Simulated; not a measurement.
# Ge8O15, PBE: a self-consistent calculation at fixed positions

Program: an electronic-structure code (development build), plane waves with its own PAW datasets. The cell is a crystal's, with a point defect. It was generated, and needn't be a real material.

## Input

Lengths are in Å, energies in eV and positions fractional. Keys for the starting density, mixing and convergence are left out.

```yaml
crystal:
  lattice:
    - [4.39341203, 4.39341203, 0.0]
    - [-4.39341203, 4.39341203, 0.0]
    - [0.0, 0.0, 5.79930388]
  atoms:
    - { symbol: Ge, position: [0.0, 0.0, 0.0], spin: 0.3333 }
    - { symbol: Ge, position: [0.0, 0.0, 0.5], spin: 0.3333 }
    - { symbol: Ge, position: [0.5, 0.5, 0.0] }
    - { symbol: Ge, position: [0.5, 0.5, 0.5] }
    - { symbol: Ge, position: [0.5, 0.0, 0.25] }
    - { symbol: Ge, position: [0.5, 0.0, 0.75] }
    - { symbol: Ge, position: [0.0, 0.5, 0.25] }
    - { symbol: Ge, position: [0.0, 0.5, 0.75], spin: 0.3333 }
    - { symbol: O, position: [0.304, 0.0, 0.0] }
    - { symbol: O, position: [0.304, 0.0, 0.5] }
    - { symbol: O, position: [0.804, 0.5, 0.0] }
    - { symbol: O, position: [0.804, 0.5, 0.5] }
    - { symbol: O, position: [0.696, 0.0, 0.0] }
    - { symbol: O, position: [0.696, 0.0, 0.5] }
    - { symbol: O, position: [0.196, 0.5, 0.0] }
    - { symbol: O, position: [0.196, 0.5, 0.5] }
    - { symbol: O, position: [0.5, 0.696, 0.25] }
    - { symbol: O, position: [0.5, 0.696, 0.75] }
    - { symbol: O, position: [0.0, 0.196, 0.25] }
    - { symbol: O, position: [0.0, 0.196, 0.75] }
    - { symbol: O, position: [0.5, 0.304, 0.25] }
    - { symbol: O, position: [0.5, 0.304, 0.75] }
    - { symbol: O, position: [0.0, 0.804, 0.25] }
kpoints:
  mp_grid: { grid: [3, 3, 3], shift: [0.0, 0.0, 0.5] }
magnetization:
  spin_polarized: true
scf:
  occupations: { method: fermi_dirac }
hamiltonian:
  pseudopotentials: { kind: paw }
  xc: pbe
basis:
  ecutwfc: 420
total_charge: 1
```

## Result

- Free energy: -42878.7362 eV per cell, -1864.2929 eV per atom (its zero depends on the PAW datasets)
- Energy extrapolated to zero smearing: -42878.6946 eV per cell
- Valence electrons: 201
- k-points at the start of the run: 8
- Spin: collinear, with every site's spin moment under 0.01 μB

Electrons near each atom are the smooth valence density's integral over a sphere (radii in Å: Ge 1.40, O 0.95). The spheres may overlap, only waves up to 11 Å⁻¹ are summed, and the values aren't ionic charges.

| Atom | Electrons |
|---|---|
| Ge 1 | 14.01 |
| Ge 2 | 14.01 |
| Ge 3 | 14.37 |
| Ge 4 | 14.37 |
| Ge 5 | 14.36 |
| Ge 6 | 14.38 |
| Ge 7 | 14.37 |
| Ge 8 | 13.99 |
| O 9 | 5.80 |
| O 10 | 5.80 |
| O 11 | 5.79 |
| O 12 | 5.79 |
| O 13 | 5.80 |
| O 14 | 5.80 |
| O 15 | 5.79 |
| O 16 | 5.79 |
| O 17 | 5.81 |
| O 18 | 5.82 |
| O 19 | 5.81 |
| O 20 | 5.78 |
| O 21 | 5.80 |
| O 22 | 5.81 |
| O 23 | 5.79 |

Long-wave Fourier components of the smooth valence density, as its integral over the cell times exp(-iG·r), in electrons:

| h k l | d, Å | Re | Im |
|---|---|---|---|
| 0 1 0 | 6.213 | -1.88 | -5.34 |
| 1 0 0 | 6.213 | -5.71 | 0.00 |
| 0 0 1 | 5.799 | 0.00 | -5.63 |
| 1 1 0 | 4.393 | -1.72 | -5.01 |
| 1 -1 0 | 4.393 | -1.72 | 5.01 |
| 0 1 1 | 4.239 | 4.97 | -1.75 |
| 0 1 -1 | 4.239 | -4.97 | 1.75 |
| 1 0 1 | 4.239 | 0.00 | -5.28 |
| 1 0 -1 | 4.239 | 0.00 | 5.28 |
| 1 1 1 | 3.502 | 4.58 | -1.62 |
| 1 1 -1 | 3.502 | -4.58 | 1.62 |
| 1 -1 1 | 3.502 | -4.58 | -1.62 |
| 1 -1 -1 | 3.502 | 4.58 | 1.62 |
| 0 2 0 | 3.107 | 88.3 | -2.92 |

This state isn't known to be the ground state.
